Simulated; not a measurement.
# O2Mn2Ni2, r2SCAN +U: a self-consistent calculation at fixed positions

Program: an electronic-structure code (development build), plane waves with its own PAW datasets. The cell is a known structure type with other elements put in, at an estimated volume. It was generated, and needn't be a real material.

## Input

Lengths are in Å, energies in eV and positions fractional. Keys for the starting density, mixing and convergence are left out.

```yaml
crystal:
  lattice:
    - [3.2410633, 0.0, 0.0]
    - [0.0, 2.87723528, 0.0]
    - [0.0, 0.0, 6.88704547]
  atoms:
    - { symbol: O, position: [0.75, 0.75, 0.9446] }
    - { symbol: O, position: [0.25, 0.25, 0.0554] }
    - { symbol: Mn, position: [0.25, 0.25, 0.66804] }
    - { symbol: Mn, position: [0.75, 0.75, 0.33196] }
    - { symbol: Ni, position: [0.25, 0.75, 0.88068] }
    - { symbol: Ni, position: [0.75, 0.25, 0.11932] }
kpoints:
  mp_grid: { grid: [6, 6, 3], shift: [0.5, 0.0, 0.0] }
magnetization:
  spin_polarized: false
scf:
  occupations: { method: fermi_dirac }
  lower_state_search: "off"
hamiltonian:
  pseudopotentials: { kind: paw }
  xc: r2scan
  hubbard:
    projectors: all-electron-ortho-atomic
    sites:
      - { species: Mn, l: d, u_eff: 3.96 }
      - { species: Ni, l: d, u_eff: 2.34 }
basis:
  ecutwfc: 500
```

## Result

- Free energy: -20614.3167 eV per cell, -3435.7195 eV per atom (its zero depends on the PAW datasets)
- Energy extrapolated to zero smearing: -20614.2649 eV per cell
- Valence electrons: 78
- k-points at the start of the run: 24
- Spin: not polarised

Electrons near each atom are the smooth valence density's integral over a sphere (radii in Å: O 0.95, Mn 1.40, Ni 1.38). The spheres may overlap, only waves up to 11 Å⁻¹ are summed, and the values aren't ionic charges.

| Atom | Electrons |
|---|---|
| O 1 | 6.06 |
| O 2 | 6.06 |
| Mn 3 | 14.71 |
| Mn 4 | 14.71 |
| Ni 5 | 20.50 |
| Ni 6 | 20.50 |

Eigenvalues of the Hubbard occupation matrices (for one spin):

- Mn 3 3d: 0.06 0.09 0.79 0.95 0.98
- Mn 4 3d: 0.06 0.09 0.79 0.95 0.98
- Ni 5 3d: 0.59 0.81 0.94 0.95 0.98
- Ni 6 3d: 0.59 0.81 0.94 0.95 0.98

Long-wave Fourier components of the smooth valence density, as its integral over the cell times exp(-iG·r), in electrons:

| h k l | d, Å | Re | Im |
|---|---|---|---|
| 0 0 1 | 6.887 | 21.8 | 0.00 |
| 0 0 2 | 3.443 | -2.36 | 0.00 |
| 1 0 1 | 2.933 | 33.4 | 0.00 |
| 1 0 -1 | 2.933 | -33.4 | 0.00 |
| 0 1 1 | 2.655 | -3.44 | 0.00 |
| 0 1 -1 | 2.655 | 3.44 | 0.00 |
| 1 0 2 | 2.360 | 3.91 | 0.00 |
| 1 0 -2 | 2.360 | -3.91 | 0.00 |
| 0 0 3 | 2.296 | 5.76 | 0.00 |
| 0 1 2 | 2.208 | -41.2 | 0.00 |
| 0 1 -2 | 2.208 | 41.2 | 0.00 |
| 1 1 0 | 2.152 | -0.43 | 0.00 |
| 1 -1 0 | 2.152 | 0.43 | 0.00 |
| 1 1 1 | 2.054 | 17.3 | 0.00 |

A later search on this cell and these settings reached a state 11 meV per atom lower, so the state above isn't the ground state.
